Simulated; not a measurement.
# SrO6GeTe, r2SCAN: a self-consistent calculation at fixed positions

Program: an electronic-structure code (development build), plane waves with its own PAW datasets. The cell is a slab in vacuum. It was generated, and needn't be a real material.

## Input

Lengths are in Å, energies in eV and positions fractional. Keys for the starting density, mixing and convergence are left out.

```yaml
crystal:
  lattice:
    - [8.916037, 0.0, 0.0]
    - [0.150185, -5.403351, 0.0]
    - [0.0, 0.0, 19.01216429]
  atoms:
    - { symbol: Sr, position: [0.069878, 0.002085, 0.44748961] }
    - { symbol: O, position: [0.560653, 0.322394, 0.48331364] }
    - { symbol: O, position: [0.260539, 0.308153, 0.49829492] }
    - { symbol: O, position: [0.874452, 0.315959, 0.49528588] }
    - { symbol: O, position: [0.377772, 0.665629, 0.52596273] }
    - { symbol: O, position: [0.076268, 0.672406, 0.55291781] }
    - { symbol: O, position: [0.755669, 0.702799, 0.528778] }
    - { symbol: Ge, position: [0.72348, 0.497986, 0.45078352] }
    - { symbol: Te, position: [0.385581, 0.497089, 0.44708219] }
kpoints:
  mp_grid: { grid: [2, 4, 1], shift: [0.5, 0.5, 0.0] }
magnetization:
  spin_polarized: false
scf:
  occupations: { method: fermi_dirac }
  lower_state_search: "off"
hamiltonian:
  pseudopotentials: { kind: paw }
  xc: r2scan
efield:
  axis: 3
  dipole_correction: true
basis:
  ecutwfc: 500
```

## Result

- Free energy: -18248.4452 eV per cell, -2027.6050 eV per atom (its zero depends on the PAW datasets)
- Energy extrapolated to zero smearing: -18248.2006 eV per cell
- Valence electrons: 76
- k-points at the start of the run: 4
- Spin: not polarised

Electrons near each atom are the smooth valence density's integral over a sphere (radii in Å: Sr 1.40, O 0.95, Ge 1.40, Te 1.40). The spheres may overlap, only waves up to 11 Å⁻¹ are summed, and the values aren't ionic charges.

| Atom | Electrons |
|---|---|
| Sr 1 | 7.92 |
| O 2 | 5.69 |
| O 3 | 5.67 |
| O 4 | 5.49 |
| O 5 | 5.65 |
| O 6 | 5.14 |
| O 7 | 5.34 |
| Ge 8 | 13.63 |
| Te 9 | 15.18 |

Long-wave Fourier components of the smooth valence density, as its integral over the cell times exp(-iG·r), in electrons:

| h k l | d, Å | Re | Im |
|---|---|---|---|
| 0 0 1 | 19.012 | -72.5 | -8.90 |
| 0 0 2 | 9.506 | 62.8 | 15.9 |
| 1 0 0 | 8.913 | -6.04 | -0.70 |
| 1 0 1 | 8.070 | 6.38 | 3.79 |
| 1 0 -1 | 8.070 | 5.33 | -2.87 |
| 1 0 2 | 6.502 | -6.46 | -5.90 |
| 1 0 -2 | 6.502 | -4.27 | 6.22 |
| 0 0 3 | 6.337 | -49.0 | -20.0 |
| 0 1 0 | 5.403 | -31.5 | -0.95 |
| 0 1 1 | 5.197 | 25.8 | 5.72 |
| 0 1 -1 | 5.197 | 34.2 | -3.11 |
| 1 0 3 | 5.165 | 6.41 | 6.82 |
| 1 0 -3 | 5.165 | 2.93 | -8.71 |
| 0 0 4 | 4.753 | 33.7 | 20.7 |

This state isn't known to be the ground state.
